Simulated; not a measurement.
# Ru4Zr4, PBE with spin-orbit coupling: a self-consistent calculation at fixed positions

Program: an electronic-structure code (development build), plane waves with its own PAW datasets. The cell is strained, with displaced atoms. It was generated, and needn't be a real material.

## Input

Lengths are in Å, energies in eV and positions fractional. Keys for the starting density, mixing and convergence are left out.

```yaml
crystal:
  lattice:
    - [3.223382, 0.013364, -3.245732]
    - [0.019404, 6.529975, -0.007323]
    - [3.221077, 0.00604, 3.243427]
  atoms:
    - { symbol: Ru, position: [0.018756, 0.998309, 0.011491], spin: 2, spin_axis: [0.70466, 0.00132, 0.70955] }
    - { symbol: Ru, position: [0.984092, 0.522005, 0.996267], spin: 2, spin_axis: [0.70466, 0.00132, 0.70955] }
    - { symbol: Ru, position: [0.504667, 0.01622, 0.493968], spin: 2, spin_axis: [0.70466, 0.00132, 0.70955] }
    - { symbol: Ru, position: [0.503004, 0.492643, 0.517903], spin: 2, spin_axis: [0.70466, 0.00132, 0.70955] }
    - { symbol: Zr, position: [0.967532, 0.259878, 0.486565] }
    - { symbol: Zr, position: [0.976099, 0.736226, 0.490605] }
    - { symbol: Zr, position: [0.479926, 0.25275, 0.009687] }
    - { symbol: Zr, position: [0.514798, 0.759241, 0.008656] }
kpoints:
  mp_grid: { grid: [4, 3, 4], shift: [0.5, 0.5, 0.0] }
magnetization:
  noncollinear: true
  spin_orbit: true
scf:
  occupations: { method: fermi_dirac, width: 0.0975 }
hamiltonian:
  pseudopotentials: { kind: paw_fr }
  xc: pbe
basis:
  ecutwfc: 420
```

## Result

- Free energy: -40264.3155 eV per cell, -5033.0394 eV per atom (its zero depends on the PAW datasets)
- Energy extrapolated to zero smearing: -40264.2804 eV per cell
- Valence electrons: 112
- k-points at the start of the run: 48
- Spin: spinor wavefunctions, with every site's spin moment under 0.01 μB

Electrons near each atom are the smooth valence density's integral over a sphere (radii in Å: Ru 1.40, Zr 1.40). The spheres may overlap, only waves up to 11 Å⁻¹ are summed, and the values aren't ionic charges.

| Atom | Electrons |
|---|---|
| Ru 1 | 15.25 |
| Ru 2 | 15.33 |
| Ru 3 | 15.26 |
| Ru 4 | 15.32 |
| Zr 5 | 10.28 |
| Zr 6 | 10.28 |
| Zr 7 | 10.25 |
| Zr 8 | 10.26 |

Long-wave Fourier components of the smooth valence density, as its integral over the cell times exp(-iG·r), in electrons:

| h k l | d, Å | Re | Im |
|---|---|---|---|
| 0 1 0 | 6.530 | -0.99 | -0.03 |
| 1 0 0 | 4.574 | -0.31 | 3.17 |
| 0 0 1 | 4.571 | 0.07 | -1.91 |
| 1 1 0 | 3.757 | -2.59 | 0.94 |
| 0 1 1 | 3.749 | 1.22 | 0.64 |
| 0 1 -1 | 3.740 | 1.72 | 6.18 |
| 1 -1 0 | 3.736 | 0.07 | -5.97 |
| 0 2 0 | 3.265 | 15.2 | -3.14 |
| 1 0 -1 | 3.245 | 15.7 | -1.76 |
| 1 0 1 | 3.222 | 15.7 | -4.63 |
| 1 1 -1 | 2.908 | -0.90 | -2.64 |
| 1 -1 -1 | 2.903 | 2.25 | -2.46 |
| 1 1 1 | 2.896 | -1.24 | -1.40 |
| 1 -1 1 | 2.883 | 2.43 | -1.31 |

This state isn't known to be the ground state.
